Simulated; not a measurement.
# C4Cl4Ba8Pb4, r2SCAN: a self-consistent calculation at fixed positions

Program: an electronic-structure code (development build), plane waves with its own PAW datasets. The cell is disordered. It was generated, and needn't be a real material.

## Input

Lengths are in Å, energies in eV and positions fractional. Keys for the starting density, mixing and convergence are left out.

```yaml
crystal:
  lattice:
    - [9.98464, -0.631238, -1.152891]
    - [0.231474, 8.446788, -0.24597]
    - [-1.507868, -1.147102, 7.835852]
  atoms:
    - { symbol: C, position: [0.652337, 0.238069, 0.311727] }
    - { symbol: C, position: [0.849302, 0.486848, 0.585868] }
    - { symbol: C, position: [0.696202, 0.078455, 0.758162] }
    - { symbol: C, position: [0.803758, 0.531891, 0.837401] }
    - { symbol: Cl, position: [0.466969, 0.108075, 0.507234] }
    - { symbol: Cl, position: [0.157766, 0.266255, 0.661947] }
    - { symbol: Cl, position: [0.69815, 0.292218, 0.611808] }
    - { symbol: Cl, position: [0.723147, 0.569824, 0.197158] }
    - { symbol: Ba, position: [0.449069, 0.744233, 0.086229] }
    - { symbol: Ba, position: [0.101281, 0.527086, 0.053344] }
    - { symbol: Ba, position: [0.228517, 0.101388, 0.997474] }
    - { symbol: Ba, position: [0.435912, 0.442703, 0.392743] }
    - { symbol: Ba, position: [0.520182, 0.325573, 0.879373] }
    - { symbol: Ba, position: [0.152601, 0.638402, 0.653858] }
    - { symbol: Ba, position: [0.938884, 0.294975, 0.300078] }
    - { symbol: Ba, position: [0.951338, 0.857658, 0.308925] }
    - { symbol: Pb, position: [0.325872, 0.82218, 0.437827] }
    - { symbol: Pb, position: [0.684678, 0.856051, 0.495793] }
    - { symbol: Pb, position: [0.92072, 0.112676, 0.676799] }
    - { symbol: Pb, position: [0.680544, 0.014428, 0.046153] }
kpoints:
  mp_grid: { grid: [2, 2, 3], shift: [0.5, 0.0, 0.0] }
magnetization:
  spin_polarized: false
scf:
  occupations: { method: fermi_dirac }
  lower_state_search: "off"
hamiltonian:
  pseudopotentials: { kind: paw }
  xc: r2scan
basis:
  ecutwfc: 500
```

## Result

- Free energy: -100730.3159 eV per cell, -5036.5158 eV per atom (its zero depends on the PAW datasets)
- Energy extrapolated to zero smearing: -100730.0643 eV per cell
- Valence electrons: 180
- k-points at the start of the run: 6
- Spin: not polarised

Electrons near each atom are the smooth valence density's integral over a sphere (radii in Å: C 1.06, Cl 1.28, Ba 1.40, Pb 1.40). The spheres may overlap, only waves up to 11 Å⁻¹ are summed, and the values aren't ionic charges.

| Atom | Electrons |
|---|---|
| C 1 | 3.18 |
| C 2 | 3.13 |
| C 3 | 3.30 |
| C 4 | 3.08 |
| Cl 5 | 6.27 |
| Cl 6 | 6.27 |
| Cl 7 | 6.24 |
| Cl 8 | 6.24 |
| Ba 9 | 7.43 |
| Ba 10 | 7.40 |
| Ba 11 | 7.36 |
| Ba 12 | 7.38 |
| Ba 13 | 7.37 |
| Ba 14 | 7.41 |
| Ba 15 | 7.40 |
| Ba 16 | 7.40 |
| Pb 17 | 12.11 |
| Pb 18 | 11.99 |
| Pb 19 | 12.09 |
| Pb 20 | 12.08 |

Long-wave Fourier components of the smooth valence density, as its integral over the cell times exp(-iG·r), in electrons:

| h k l | d, Å | Re | Im |
|---|---|---|---|
| 1 0 0 | 9.607 | -6.60 | 17.6 |
| 0 1 0 | 8.290 | 12.8 | -7.49 |
| 0 0 1 | 7.575 | -20.2 | -3.30 |
| 1 0 -1 | 7.060 | -1.98 | -11.9 |
| 1 -1 0 | 6.568 | -17.0 | 18.5 |
| 0 1 -1 | 6.223 | -26.2 | -8.49 |
| 1 1 0 | 6.021 | 5.13 | 6.19 |
| 1 1 -1 | 5.710 | -3.12 | 0.48 |
| 1 0 1 | 5.237 | -1.18 | 7.82 |
| 0 1 1 | 5.121 | 14.8 | -2.28 |
| 1 -1 -1 | 5.092 | 4.62 | -1.90 |
| 1 -1 1 | 4.842 | 1.91 | -2.81 |
| 2 0 0 | 4.804 | -10.1 | -5.02 |
| 2 0 -1 | 4.747 | -8.55 | -12.1 |

This state isn't known to be the ground state.
